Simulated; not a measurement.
# S4CdAl2, PBE: a self-consistent calculation at fixed positions

Program: an electronic-structure code (development build), plane waves with its own PAW datasets. The cell matches entry 1537364 of the Crystallography Open Database, at 1.009 times its volume per atom.

## Input

Lengths are in Å, energies in eV and positions fractional. Keys for the starting density, mixing and convergence are left out.

```yaml
crystal:
  lattice:
    - [0.0, 5.580817, 0.0]
    - [5.580817, 0.0, 0.0]
    - [2.790408, 2.790408, -5.175596]
  atoms:
    - { symbol: S, position: [0.37, 0.38, 0.74] }
    - { symbol: S, position: [0.62, 0.11, 0.26] }
    - { symbol: S, position: [0.89, 0.88, 0.74] }
    - { symbol: S, position: [0.12, 0.63, 0.26] }
    - { symbol: Cd, position: [0.5, 0.5, 0.0] }
    - { symbol: Al, position: [0.75, 0.25, 0.5] }
    - { symbol: Al, position: [0.0, 0.0, 0.0] }
kpoints:
  mp_grid: { grid: [4, 4, 4], shift: [0.0, 0.0, 0.5] }
magnetization:
  spin_polarized: false
scf:
  occupations: { method: fermi_dirac }
  lower_state_search: "off"
hamiltonian:
  pseudopotentials: { kind: paw }
  xc: pbe
basis:
  ecutwfc: 420
```

## Result

- Free energy: -12943.9947 eV per cell, -1849.1421 eV per atom (its zero depends on the PAW datasets)
- Energy extrapolated to zero smearing: -12943.9947 eV per cell
- Valence electrons: 50
- k-points at the start of the run: 12
- Spin: not polarised

Electrons near each atom are the smooth valence density's integral over a sphere (radii in Å: S 1.32, Cd 1.40, Al 1.40). The spheres may overlap, only waves up to 11 Å⁻¹ are summed, and the values aren't ionic charges.

| Atom | Electrons |
|---|---|
| S 1 | 5.41 |
| S 2 | 5.41 |
| S 3 | 5.41 |
| S 4 | 5.41 |
| Cd 5 | 18.97 |
| Al 6 | 2.15 |
| Al 7 | 2.17 |

Long-wave Fourier components of the smooth valence density, as its integral over the cell times exp(-iG·r), in electrons:

| h k l | d, Å | Re | Im |
|---|---|---|---|
| 0 0 1 | 5.176 | 15.9 | 0.00 |
| 0 1 0 | 4.912 | -15.0 | -1.03 |
| 0 1 1 | 4.912 | -15.0 | 1.03 |
| 1 0 0 | 4.912 | -15.0 | 1.03 |
| 1 0 1 | 4.912 | -15.0 | -1.03 |
| 1 -1 0 | 3.946 | 15.5 | 0.00 |
| 1 1 1 | 3.946 | 15.5 | 0.00 |
| 1 1 0 | 3.138 | 14.9 | 11.5 |
| 1 -1 1 | 3.138 | 14.9 | 11.5 |
| 1 -1 -1 | 3.138 | 14.9 | -11.5 |
| 1 1 2 | 3.138 | 14.9 | -11.5 |
| 0 1 2 | 2.935 | -13.1 | -0.45 |
| 0 1 -1 | 2.935 | -13.1 | 0.45 |
| 1 0 2 | 2.935 | -13.1 | 0.45 |

This state isn't known to be the ground state.
